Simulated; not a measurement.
# O6V2Sm2, PBE +U: a self-consistent calculation at fixed positions

Program: an electronic-structure code (development build), plane waves with its own PAW datasets. The cell matches entry 4124860 of the Crystallography Open Database, at 0.991 times its volume per atom.

## Input

Lengths are in Å, energies in eV and positions fractional. Keys for the starting density, mixing and convergence are left out.

```yaml
crystal:
  lattice:
    - [3.878683, 0.0, 3.878683]
    - [0.0, 3.878683, 0.0]
    - [3.878683, 0.0, -3.878683]
  atoms:
    - { symbol: O, position: [0.25, 0.5, 0.25] }
    - { symbol: O, position: [0.75, 0.5, 0.75] }
    - { symbol: O, position: [0.25, 0.5, 0.75] }
    - { symbol: O, position: [0.75, 0.5, 0.25] }
    - { symbol: O, position: [0.0, 0.0, 0.5] }
    - { symbol: O, position: [0.5, 0.0, 0.0] }
    - { symbol: V, position: [0.0, 0.5, 0.5], spin: 2.0 }
    - { symbol: V, position: [0.5, 0.5, 0.0], spin: -2.0 }
    - { symbol: Sm, position: [0.0, 0.0, 0.0], spin: 5.0 }
    - { symbol: Sm, position: [0.5, 0.0, 0.5], spin: -5.0 }
kpoints:
  mp_grid: { grid: [4, 5, 4], shift: [0.0, 0.0, 0.0] }
magnetization:
  spin_polarized: true
scf:
  occupations: { method: fermi_dirac }
hamiltonian:
  pseudopotentials: { kind: paw }
  xc: pbe
  hubbard:
    projectors: all-electron-ortho-atomic
    sites:
      - { species: Sm, l: f, u_eff: 6.63 }
      - { species: V, l: d, u_eff: 3.67 }
    double_counting: amf
basis:
  ecutwfc: 420
```

## Result

- Free energy: -25746.6054 eV per cell, -2574.6605 eV per atom (its zero depends on the PAW datasets)
- Energy extrapolated to zero smearing: -25746.5379 eV per cell
- Valence electrons: 94
- k-points at the start of the run: 42 (the crystal's symmetry wasn't imposed)
- Spin: collinear
- Total spin moment of the cell: about 0.6 μB

Electrons near each atom are the smooth valence density's integral over a sphere (radii in Å: O 0.95, V 1.40, Sm 1.40). The spheres may overlap, only waves up to 11 Å⁻¹ are summed, and the values aren't ionic charges. The spin moments are the program's own, from other spheres that don't overlap.

| Atom | Electrons | Spin moment, μB |
|---|---|---|
| O 1 | 5.74 | 0.01 |
| O 2 | 5.74 | 0.01 |
| O 3 | 5.73 | 0.00 |
| O 4 | 5.73 | 0.00 |
| O 5 | 5.73 | 0.03 |
| O 6 | 5.73 | -0.03 |
| V 7 | 13.34 | 0.66 |
| V 8 | 13.38 | -0.24 |
| Sm 9 | 13.69 | 0.30 |
| Sm 10 | 13.69 | -0.30 |

Long-wave Fourier components of the smooth valence density, as the integral over the cell of the density times exp(-iG·r), in electrons:

| h k l | d, Å | Re | Im |
|---|---|---|---|
| 0 0 1 | 5.485 | 0.03 | 0.00 |
| 1 0 0 | 5.485 | -0.03 | 0.00 |
| 1 0 -1 | 3.879 | -7.84 | 0.00 |
| 0 1 0 | 3.879 | -7.90 | 0.00 |
| 1 0 1 | 3.879 | -7.89 | 0.00 |
| 0 1 1 | 3.167 | -0.07 | 0.00 |
| 0 1 -1 | 3.167 | 0.02 | 0.00 |
| 1 1 0 | 3.167 | 0.08 | 0.00 |
| 0 0 2 | 2.743 | 22.9 | 0.00 |
| 1 1 1 | 2.743 | 22.9 | 0.00 |
| 1 1 -1 | 2.743 | 22.9 | 0.00 |
| 1 -1 1 | 2.743 | 22.9 | 0.00 |
| 1 -1 -1 | 2.743 | 22.9 | 0.00 |
| 2 0 0 | 2.743 | 22.9 | 0.00 |

A later search on this cell and these settings reached a state 1.2 meV per atom lower, so the state above isn't the ground state. An open f shell has many self-consistent states, and a run often ends in a higher one.
